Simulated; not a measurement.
# YPd2Sn, PBE: a self-consistent calculation at fixed positions

Program: an electronic-structure code (development build), plane waves with its own PAW datasets. The cell matches entry 1523933 of the Crystallography Open Database, at 1.008 times its volume per atom.

## Input

Lengths are in Å, energies in eV and positions fractional. Keys for the starting density, mixing and convergence are left out.

```yaml
crystal:
  lattice:
    - [0.0, 3.368911, 3.368911]
    - [3.368911, 0.0, 3.368911]
    - [3.368911, 3.368911, 0.0]
  atoms:
    - { symbol: "Y", position: [0.5, 0.5, 0.5] }
    - { symbol: Pd, position: [0.25, 0.25, 0.25] }
    - { symbol: Pd, position: [0.75, 0.75, 0.75] }
    - { symbol: Sn, position: [0.0, 0.0, 0.0] }
kpoints:
  mp_grid: { grid: [5, 5, 5], shift: [0.0, 0.0, 0.0] }
magnetization:
  spin_polarized: false
scf:
  occupations: { method: gaussian, width: 0.011 }
  lower_state_search: "off"
hamiltonian:
  pseudopotentials: { kind: paw }
  xc: pbe
basis:
  ecutwfc: 420
```

## Result

- Free energy: -23821.9991 eV per cell, -5955.4998 eV per atom (its zero depends on the PAW datasets)
- Energy extrapolated to zero smearing: -23821.9986 eV per cell
- Valence electrons: 61
- k-points at the start of the run: 10
- Spin: not polarised

Electrons near each atom are the smooth valence density's integral over a sphere (radii in Å: Y 1.40, Pd 1.40, Sn 1.40). The spheres may overlap, only waves up to 11 Å⁻¹ are summed, and the values aren't ionic charges.

| Atom | Electrons |
|---|---|
| Y 1 | 8.97 |
| Pd 2 | 17.34 |
| Pd 3 | 17.34 |
| Sn 4 | 12.31 |

Long-wave Fourier components of the smooth valence density, as its integral over the cell times exp(-iG·r), in electrons:

| h k l | d, Å | Re | Im |
|---|---|---|---|
| 0 1 0 | 3.890 | 3.09 | 0.00 |
| 1 0 0 | 3.890 | 3.09 | 0.00 |
| 0 0 1 | 3.890 | 3.09 | 0.00 |
| 1 1 1 | 3.890 | 3.09 | 0.00 |
| 0 1 1 | 3.369 | -10.5 | 0.00 |
| 1 0 1 | 3.369 | -10.5 | 0.00 |
| 1 1 0 | 3.369 | -10.5 | 0.00 |
| 1 -1 0 | 2.382 | 28.9 | 0.00 |
| 0 1 -1 | 2.382 | 28.9 | 0.00 |
| 1 0 -1 | 2.382 | 28.9 | 0.00 |
| 1 2 1 | 2.382 | 28.9 | 0.00 |
| 2 1 1 | 2.382 | 28.9 | 0.00 |
| 1 1 2 | 2.382 | 28.9 | 0.00 |
| 0 2 1 | 2.031 | 2.39 | 0.00 |

This state isn't known to be the ground state.
